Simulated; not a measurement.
# Ca2Na2Cl3O9, r2SCAN: a self-consistent calculation at fixed positions

Program: an electronic-structure code (development build), plane waves with its own PAW datasets. The cell is a known structure type with other elements put in, at an estimated volume. It was generated, and needn't be a real material.

## Input

Lengths are in Å, energies in eV and positions fractional. Keys for the starting density, mixing and convergence are left out.

```yaml
crystal:
  lattice:
    - [-5.435419, 0.0, 0.0]
    - [0.0, -6.060596, 3.904887]
    - [0.0, 6.060596, 3.904887]
  atoms:
    - { symbol: Ca, position: [0.5, 0.7795, 0.2125] }
    - { symbol: Ca, position: [0.5, 0.2125, 0.7795] }
    - { symbol: Na, position: [0.0, 0.9263, 0.9263] }
    - { symbol: Na, position: [0.5, 0.6122, 0.6122] }
    - { symbol: Cl, position: [0.0, 0.8736, 0.4658] }
    - { symbol: Cl, position: [0.0, 0.4658, 0.8736] }
    - { symbol: O, position: [0.0, 0.8757, 0.2727] }
    - { symbol: O, position: [0.0, 0.2727, 0.8757] }
    - { symbol: O, position: [0.7739, 0.8696, 0.5608] }
    - { symbol: O, position: [0.2261, 0.5608, 0.8696] }
    - { symbol: O, position: [0.2261, 0.8696, 0.5608] }
    - { symbol: O, position: [0.7739, 0.5608, 0.8696] }
    - { symbol: Cl, position: [0.5, 0.2253, 0.2253] }
    - { symbol: O, position: [0.5, 0.0415, 0.0415] }
    - { symbol: O, position: [0.5, 0.2098, 0.4124] }
    - { symbol: O, position: [0.5, 0.4124, 0.2098] }
kpoints:
  mp_grid: { grid: [4, 3, 3], shift: [0.0, 0.0, 0.0] }
magnetization:
  spin_polarized: false
scf:
  occupations: { method: gaussian, width: 0.0129 }
  lower_state_search: "off"
hamiltonian:
  pseudopotentials: { kind: paw }
  xc: r2scan
basis:
  ecutwfc: 500
```

## Result

- Free energy: -14962.7747 eV per cell, -935.1734 eV per atom (its zero depends on the PAW datasets)
- Energy extrapolated to zero smearing: -14962.7742 eV per cell
- Valence electrons: 113
- k-points at the start of the run: 12
- Spin: not polarised

Electrons near each atom are the smooth valence density's integral over a sphere (radii in Å: Ca 1.40, Na 1.40, Cl 1.28, O 0.95). The spheres may overlap, only waves up to 11 Å⁻¹ are summed, and the values aren't ionic charges.

| Atom | Electrons |
|---|---|
| Ca 1 | 8.25 |
| Ca 2 | 8.25 |
| Na 3 | 8.15 |
| Na 4 | 8.23 |
| Cl 5 | 10.39 |
| Cl 6 | 10.39 |
| O 7 | 6.09 |
| O 8 | 6.09 |
| O 9 | 6.07 |
| O 10 | 6.07 |
| O 11 | 6.07 |
| O 12 | 6.07 |
| Cl 13 | 10.39 |
| O 14 | 6.03 |
| O 15 | 6.09 |
| O 16 | 6.09 |

Long-wave Fourier components of the smooth valence density, as its integral over the cell times exp(-iG·r), in electrons:

| h k l | d, Å | Re | Im |
|---|---|---|---|
| 0 1 0 | 6.565 | 6.31 | 7.01 |
| 0 0 1 | 6.565 | 6.31 | 7.01 |
| 0 1 -1 | 6.061 | -10.7 | 0.00 |
| 1 0 0 | 5.435 | -12.3 | 0.00 |
| 1 0 1 | 4.187 | 8.03 | 14.4 |
| 1 0 -1 | 4.187 | 8.03 | -14.4 |
| 1 1 0 | 4.187 | 8.03 | 14.4 |
| 1 -1 0 | 4.187 | 8.03 | -14.4 |
| 1 1 -1 | 4.046 | -17.1 | 0.00 |
| 1 -1 1 | 4.046 | -17.1 | 0.00 |
| 0 1 1 | 3.905 | -5.31 | -21.3 |
| 0 2 -1 | 3.589 | 0.09 | -15.1 |
| 0 1 -2 | 3.589 | 0.09 | 15.1 |
| 0 2 0 | 3.283 | -2.07 | 10.3 |

This state isn't known to be the ground state.
